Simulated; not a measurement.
# Br6Rb2, r2SCAN: a self-consistent calculation at fixed positions

Program: an electronic-structure code (development build), plane waves with its own PAW datasets. The cell is a known structure type with other elements put in, at an estimated volume. It was generated, and needn't be a real material.

## Input

Lengths are in Å, energies in eV and positions fractional. Keys for the starting density, mixing and convergence are left out.

```yaml
crystal:
  lattice:
    - [7.973747, 0.0, 0.0]
    - [-3.986874, 6.905468, 0.0]
    - [0.0, 0.0, 4.551798]
  atoms:
    - { symbol: Br, position: [0.3877, 0.3019, 0.25] }
    - { symbol: Br, position: [0.0858, 0.3877, 0.75] }
    - { symbol: Br, position: [0.6981, 0.0858, 0.25] }
    - { symbol: Br, position: [0.6123, 0.6981, 0.75] }
    - { symbol: Br, position: [0.9142, 0.6123, 0.25] }
    - { symbol: Br, position: [0.3019, 0.9142, 0.75] }
    - { symbol: Rb, position: [0.3333, 0.6667, 0.25] }
    - { symbol: Rb, position: [0.6666, 0.3333, 0.75] }
kpoints:
  mp_grid: { grid: [3, 3, 4], shift: [0.0, 0.0, 0.5] }
magnetization:
  spin_polarized: false
scf:
  occupations: { method: fermi_dirac, width: 0.0655 }
  lower_state_search: "off"
hamiltonian:
  pseudopotentials: { kind: paw }
  xc: r2scan
basis:
  ecutwfc: 500
```

## Result

- Free energy: -23316.2673 eV per cell, -2914.5334 eV per atom (its zero depends on the PAW datasets)
- Energy extrapolated to zero smearing: -23316.1613 eV per cell
- Valence electrons: 60
- k-points at the start of the run: 10
- Spin: not polarised

Electrons near each atom are the smooth valence density's integral over a sphere (radii in Å: Br 1.40, Rb 1.40). The spheres may overlap, only waves up to 11 Å⁻¹ are summed, and the values aren't ionic charges.

| Atom | Electrons |
|---|---|
| Br 1 | 5.91 |
| Br 2 | 5.91 |
| Br 3 | 5.91 |
| Br 4 | 5.91 |
| Br 5 | 5.91 |
| Br 6 | 5.91 |
| Rb 7 | 7.58 |
| Rb 8 | 7.58 |

Long-wave Fourier components of the smooth valence density, as its integral over the cell times exp(-iG·r), in electrons:

| h k l | d, Å | Re | Im |
|---|---|---|---|
| 0 1 0 | 6.905 | -10.1 | 0.00 |
| 1 -1 0 | 6.905 | -10.1 | 0.00 |
| 1 0 0 | 6.905 | -10.1 | 0.00 |
| 1 -2 0 | 3.987 | 1.58 | 0.00 |
| 1 1 0 | 3.987 | 1.58 | 0.00 |
| 2 -1 0 | 3.987 | 1.58 | 0.01 |
| 0 1 1 | 3.800 | 2.77 | 0.00 |
| 0 1 -1 | 3.800 | -2.77 | 0.00 |
| 1 -1 1 | 3.800 | 2.77 | 0.00 |
| 1 -1 -1 | 3.800 | -2.77 | 0.00 |
| 1 0 1 | 3.800 | -2.77 | 0.00 |
| 1 0 -1 | 3.800 | 2.77 | 0.00 |
| 0 2 0 | 3.453 | -6.00 | 0.00 |
| 2 -2 0 | 3.453 | -6.00 | 0.00 |

This state isn't known to be the ground state.
